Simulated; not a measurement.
# Sc3Pd, a composed functional: a self-consistent calculation at fixed positions

Program: an electronic-structure code (development build), plane waves with its own PAW datasets. The cell is a known structure type with other elements put in, then strained and with its atoms displaced. It was generated, and needn't be a real material.

## Input

Lengths are in Å, energies in eV and positions fractional. Keys for the starting density, mixing and convergence are left out.

```yaml
crystal:
  lattice:
    - [0.002096, 3.568245, 3.527272]
    - [3.379469, 0.071233, 3.458136]
    - [3.393687, 3.513327, 0.057014]
  atoms:
    - { symbol: Sc, position: [0.267533, 0.239663, 0.238315] }
    - { symbol: Sc, position: [0.760746, 0.77469, 0.727525] }
    - { symbol: Sc, position: [0.488833, 0.49475, 0.501585] }
    - { symbol: Pd, position: [0.001341, 0.992697, 0.006197] }
kpoints:
  mp_grid: { grid: [5, 5, 5], shift: [0.0, 0.5, 0.5] }
magnetization:
  spin_polarized: false
scf:
  occupations: { method: cold, width: 0.2435 }
  lower_state_search: "off"
hamiltonian:
  pseudopotentials: { kind: paw }
  xc: { exchange: r2scan, correlation: pbesol }
basis:
  ecutwfc: 500
```

## Result

- Free energy: -13426.5163 eV per cell, -3356.6291 eV per atom (its zero depends on the PAW datasets)
- Energy extrapolated to zero smearing: -13426.5003 eV per cell
- Valence electrons: 51
- k-points at the start of the run: 63
- Spin: not polarised

Electrons near each atom are the smooth valence density's integral over a sphere (radii in Å: Sc 1.40, Pd 1.40). The spheres may overlap, only waves up to 11 Å⁻¹ are summed, and the values aren't ionic charges.

| Atom | Electrons |
|---|---|
| Sc 1 | 9.50 |
| Sc 2 | 9.51 |
| Sc 3 | 9.59 |
| Pd 4 | 17.24 |

Long-wave Fourier components of the smooth valence density, as its integral over the cell times exp(-iG·r), in electrons:

| h k l | d, Å | Re | Im |
|---|---|---|---|
| 1 1 1 | 4.033 | 5.50 | -0.72 |
| 1 0 0 | 4.029 | 6.02 | -0.63 |
| 0 0 1 | 3.948 | 5.77 | -0.52 |
| 0 1 0 | 3.926 | 8.01 | 0.31 |
| 1 0 1 | 3.503 | 5.97 | -0.47 |
| 1 1 0 | 3.462 | 6.07 | 3.09 |
| 0 1 1 | 3.385 | 5.93 | -0.61 |
| 2 1 1 | 2.509 | 25.5 | -0.44 |
| 1 1 2 | 2.440 | 24.9 | 0.87 |
| 1 -1 0 | 2.429 | 24.6 | -0.78 |
| 1 0 -1 | 2.425 | 24.5 | -1.28 |
| 0 1 -1 | 2.419 | 24.4 | -0.53 |
| 1 2 1 | 2.416 | 24.4 | 0.34 |
| 2 1 2 | 2.127 | 3.50 | -1.07 |

This state isn't known to be the ground state.
